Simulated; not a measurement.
# SeH2Mn2Pd4Sb2, r2SCAN: a self-consistent calculation at fixed positions

Program: an electronic-structure code (development build), plane waves with its own PAW datasets. The cell is a stack of two films. It was generated, and needn't be a real material.

## Input

Lengths are in Å, energies in eV and positions fractional. Keys for the starting density, mixing and convergence are left out.

```yaml
crystal:
  lattice:
    - [4.437097, -0.029697, 0.058658]
    - [2.244267, -3.786478, 0.004564]
    - [0.157624, 0.076841, 12.242417]
  atoms:
    - { symbol: Se, position: [0.56204, 0.298171, 0.137902], spin: 0.0 }
    - { symbol: H, position: [0.899417, 0.623278, 0.205401], spin: 0.0 }
    - { symbol: H, position: [0.250139, 0.906783, 0.066035], spin: 0.0 }
    - { symbol: Mn, position: [0.224097, 0.594708, 0.528604], spin: 4.5 }
    - { symbol: Mn, position: [0.53205, 0.961654, 0.847098], spin: 4.5 }
    - { symbol: Pd, position: [0.552432, 0.929304, 0.604977], spin: 1.0 }
    - { symbol: Pd, position: [0.8661, 0.264506, 0.944475], spin: 1.0 }
    - { symbol: Pd, position: [0.89173, 0.265675, 0.439374], spin: 1.0 }
    - { symbol: Pd, position: [0.189596, 0.596836, 0.779715], spin: 1.0 }
    - { symbol: Sb, position: [0.535714, 0.943509, 0.360836], spin: 0.0 }
    - { symbol: Sb, position: [0.880195, 0.268217, 0.689922], spin: 0.0 }
kpoints:
  mp_grid: { grid: [5, 5, 2], shift: [0.0, 0.5, 0.5] }
magnetization:
  spin_polarized: true
scf:
  occupations: { method: fermi_dirac }
hamiltonian:
  pseudopotentials: { kind: paw }
  xc: r2scan
basis:
  ecutwfc: 500
```

## Result

- Free energy: -54257.4630 eV per cell, -4932.4966 eV per atom (its zero depends on the PAW datasets)
- Energy extrapolated to zero smearing: -54257.3862 eV per cell
- Valence electrons: 150
- k-points at the start of the run: 25
- Spin: collinear
- Total spin moment of the cell: about 8.9 μB

Electrons near each atom are the smooth valence density's integral over a sphere (radii in Å: Se 1.40, H 0.66, Mn 1.40, Pd 1.40, Sb 1.40). The spheres may overlap, only waves up to 11 Å⁻¹ are summed, and the values aren't ionic charges. The spin moments are the program's own, from other spheres that don't overlap.

| Atom | Electrons | Spin moment, μB |
|---|---|---|
| Se 1 | 14.66 | -0.02 |
| H 2 | 0.44 | 0.03 |
| H 3 | 0.44 | -0.02 |
| Mn 4 | 14.02 | 4.18 |
| Mn 5 | 13.98 | 4.21 |
| Pd 6 | 17.42 | 0.06 |
| Pd 7 | 17.08 | 0.12 |
| Pd 8 | 17.36 | 0.03 |
| Pd 9 | 17.39 | 0.10 |
| Sb 10 | 13.01 | -0.04 |
| Sb 11 | 13.18 | -0.03 |

Long-wave Fourier components of the smooth valence density, as its integral over the cell times exp(-iG·r), in electrons:

| h k l | d, Å | Re | Im |
|---|---|---|---|
| 0 0 1 | 12.239 | -19.6 | 31.0 |
| 0 0 2 | 6.119 | 6.85 | 8.10 |
| 0 0 3 | 4.080 | -14.5 | -7.24 |
| 1 1 0 | 3.847 | 3.05 | -0.27 |
| 1 0 0 | 3.801 | -11.0 | 15.1 |
| 0 1 0 | 3.771 | 5.14 | -21.7 |
| 1 1 1 | 3.687 | 10.4 | -1.42 |
| 1 0 1 | 3.660 | 6.21 | 16.6 |
| 1 1 -1 | 3.653 | 11.5 | 9.04 |
| 0 1 -1 | 3.617 | 7.32 | -12.2 |
| 1 0 -1 | 3.600 | -10.3 | -3.30 |
| 0 1 1 | 3.591 | -14.1 | -14.6 |
| 1 1 2 | 3.280 | 26.3 | -21.6 |
| 1 0 2 | 3.272 | 6.53 | 18.1 |

This state isn't known to be the ground state.
